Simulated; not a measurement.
# ZnS, r2SCAN: a self-consistent calculation at fixed positions

Program: an electronic-structure code (development build), plane waves with its own PAW datasets. The cell is a known structure type with other elements put in, then strained and with its atoms displaced. It was generated, and needn't be a real material.

## Input

Lengths are in Å, energies in eV and positions fractional. Keys for the starting density, mixing and convergence are left out.

```yaml
crystal:
  lattice:
    - [0.008924, 2.698129, 2.652938]
    - [2.681281, -0.010683, 2.672545]
    - [2.66858, 2.705035, 0.002018]
  atoms:
    - { symbol: Zn, position: [0.998236, 0.012292, 0.989073], spin: 0.5 }
    - { symbol: S, position: [0.287163, 0.241362, 0.239204], spin: 0.5 }
kpoints:
  mp_grid: { grid: [6, 6, 6], shift: [0.5, 0.0, 0.0] }
magnetization:
  spin_polarized: true
scf:
  occupations: { method: fermi_dirac, width: 0.0542 }
hamiltonian:
  pseudopotentials: { kind: paw }
  xc: r2scan
basis:
  ecutwfc: 500
total_charge: 1.0
```

## Result

- Free energy: -4238.2676 eV per cell, -2119.1338 eV per atom (its zero depends on the PAW datasets)
- Energy extrapolated to zero smearing: -4238.2570 eV per cell
- Valence electrons: 17
- k-points at the start of the run: 108
- Spin: collinear, with every site's spin moment under 0.01 μB

Electrons near each atom are the smooth valence density's integral over a sphere (radii in Å: Zn 1.40, S 1.32). The spheres may overlap, only waves up to 11 Å⁻¹ are summed, and the values aren't ionic charges.

| Atom | Electrons |
|---|---|
| Zn 1 | 11.24 |
| S 2 | 5.05 |

Long-wave Fourier components of the smooth valence density, as its integral over the cell times exp(-iG·r), in electrons:

| h k l | d, Å | Re | Im |
|---|---|---|---|
| 0 1 0 | 3.111 | 8.61 | -3.31 |
| 1 1 1 | 3.094 | 8.76 | 2.64 |
| 0 0 1 | 3.091 | 8.62 | -2.03 |
| 1 0 0 | 3.080 | 7.83 | -2.41 |
| 1 0 1 | 2.707 | 5.86 | 0.98 |
| 0 1 1 | 2.670 | 5.87 | -0.32 |
| 1 1 0 | 2.662 | 5.87 | -0.16 |
| 0 1 -1 | 1.904 | 6.70 | -0.91 |
| 1 -1 0 | 1.902 | 6.67 | 0.39 |
| 1 1 2 | 1.900 | 6.72 | 0.41 |
| 1 2 1 | 1.893 | 6.72 | -0.49 |
| 2 1 1 | 1.892 | 6.63 | -0.10 |
| 1 0 -1 | 1.878 | 6.55 | -0.50 |
| 1 -1 1 | 1.633 | 5.18 | 0.74 |

This state isn't known to be the ground state.
